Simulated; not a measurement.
# Se4HgIn2, PBE with spin-orbit coupling: a self-consistent calculation at fixed positions

Program: an electronic-structure code (development build), plane waves with its own PAW datasets. The cell matches entry 1537377 of the Crystallography Open Database, at 0.991 times its volume per atom.

## Input

Lengths are in Å, energies in eV and positions fractional. Keys for the starting density, mixing and convergence are left out.

```yaml
crystal:
  lattice:
    - [0.0, 5.746158, 0.0]
    - [5.746158, 0.0, 0.0]
    - [2.873079, 2.873079, -5.881737]
  atoms:
    - { symbol: Se, position: [0.367, 0.407, 0.726] }
    - { symbol: Se, position: [0.593, 0.093, 0.274] }
    - { symbol: Se, position: [0.907, 0.867, 0.726] }
    - { symbol: Se, position: [0.133, 0.633, 0.274] }
    - { symbol: Hg, position: [0.0, 0.0, 0.0] }
    - { symbol: In, position: [0.75, 0.25, 0.5] }
    - { symbol: In, position: [0.5, 0.5, 0.0] }
kpoints:
  mp_grid: { grid: [4, 4, 3], shift: [0.5, 0.5, 0.5] }
magnetization:
  noncollinear: true
  spin_orbit: true
scf:
  occupations: { method: fermi_dirac, width: 0.1235 }
hamiltonian:
  pseudopotentials: { kind: paw_fr }
  xc: pbe
basis:
  ecutwfc: 420
```

## Result

- Free energy: -46933.5891 eV per cell, -6704.7984 eV per atom (its zero depends on the PAW datasets)
- Energy extrapolated to zero smearing: -46933.5887 eV per cell
- Valence electrons: 110
- k-points at the start of the run: 24
- Spin: spinor wavefunctions, with every site's spin moment under 0.01 μB

Electrons near each atom are the smooth valence density's integral over a sphere (radii in Å: Se 1.40, Hg 1.40, In 1.40). The spheres may overlap, only waves up to 11 Å⁻¹ are summed, and the values aren't ionic charges.

| Atom | Electrons |
|---|---|
| Se 1 | 15.06 |
| Se 2 | 15.06 |
| Se 3 | 15.06 |
| Se 4 | 15.06 |
| Hg 5 | 18.69 |
| In 6 | 11.57 |
| In 7 | 11.52 |

Long-wave Fourier components of the smooth valence density, as its integral over the cell times exp(-iG·r), in electrons:

| h k l | d, Å | Re | Im |
|---|---|---|---|
| 0 0 1 | 5.882 | 8.81 | 0.00 |
| 0 1 0 | 5.163 | 6.35 | -5.11 |
| 0 1 1 | 5.163 | 6.35 | 5.11 |
| 1 0 0 | 5.163 | 6.35 | 5.11 |
| 1 0 1 | 5.163 | 6.35 | -5.11 |
| 1 1 1 | 4.063 | 14.3 | 0.00 |
| 1 -1 0 | 4.063 | 14.3 | 0.00 |
| 1 1 0 | 3.343 | 30.1 | 45.3 |
| 1 1 2 | 3.343 | 30.1 | -45.3 |
| 1 -1 1 | 3.343 | 30.1 | 45.3 |
| 1 -1 -1 | 3.343 | 30.1 | -45.3 |
| 0 1 2 | 3.239 | 5.28 | -10.9 |
| 0 1 -1 | 3.239 | 5.28 | 10.9 |
| 1 0 2 | 3.239 | 5.28 | 10.9 |

This state isn't known to be the ground state.
